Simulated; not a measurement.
# O, PBE: a self-consistent calculation at fixed positions

Program: an electronic-structure code (development build), plane waves with its own PAW datasets. The system is an isolated atom, molecule or cluster in a periodic box.

## Input

Lengths are in Å, energies in eV and positions fractional. Keys for the starting density, mixing and convergence are left out.

```yaml
crystal:
  lattice:
    - [8.362037, 0.0, 0.0]
    - [0.0, 7.007795, 0.0]
    - [0.0, 0.0, 6.687922]
  atoms:
    - { symbol: O, position: [0.717527, 0.807295, 0.314042] }
kpoints:
  mp_grid: { grid: [1, 1, 1], shift: [0.0, 0.0, 0.0] }
magnetization:
  spin_polarized: false
scf:
  occupations: { method: fermi_dirac }
  lower_state_search: "off"
hamiltonian:
  pseudopotentials: { kind: paw }
  xc: pbe
basis:
  ecutwfc: 420
```

## Result

- Free energy: -560.3368 eV per cell, -560.3368 eV per atom (its zero depends on the PAW datasets)
- Energy extrapolated to zero smearing: -560.1458 eV per cell
- Valence electrons: 6
- k-points at the start of the run: 1
- Spin: not polarised

Electrons near each atom are the smooth valence density's integral over a sphere (radii in Å: O 0.95). The spheres may overlap, only waves up to 11 Å⁻¹ are summed, and the values aren't ionic charges.

| Atom | Electrons |
|---|---|
| O 1 | 5.00 |

Long-wave Fourier components of the smooth valence density, as its integral over the cell times exp(-iG·r), in electrons:

| h k l | d, Å | Re | Im |
|---|---|---|---|
| 1 0 0 | 8.362 | -1.16 | 5.58 |
| 0 1 0 | 7.008 | 1.97 | 5.23 |
| 0 0 1 | 6.688 | -2.17 | -5.10 |
| 1 1 0 | 5.371 | -5.25 | 0.83 |
| 1 -1 0 | 5.371 | 4.49 | 2.84 |
| 1 0 1 | 5.223 | 5.18 | -1.04 |
| 1 0 -1 | 5.223 | -4.34 | -3.01 |
| 0 1 1 | 4.838 | 3.74 | -3.57 |
| 0 1 -1 | 4.838 | -5.17 | -0.22 |
| 1 1 1 | 4.188 | 2.62 | 4.19 |
| 1 1 -1 | 4.188 | 1.20 | -4.79 |
| 1 -1 1 | 4.188 | 0.80 | -4.88 |
| 1 -1 -1 | 4.188 | -4.06 | 2.81 |
| 2 0 0 | 4.181 | -4.53 | -1.96 |

This state isn't known to be the ground state.
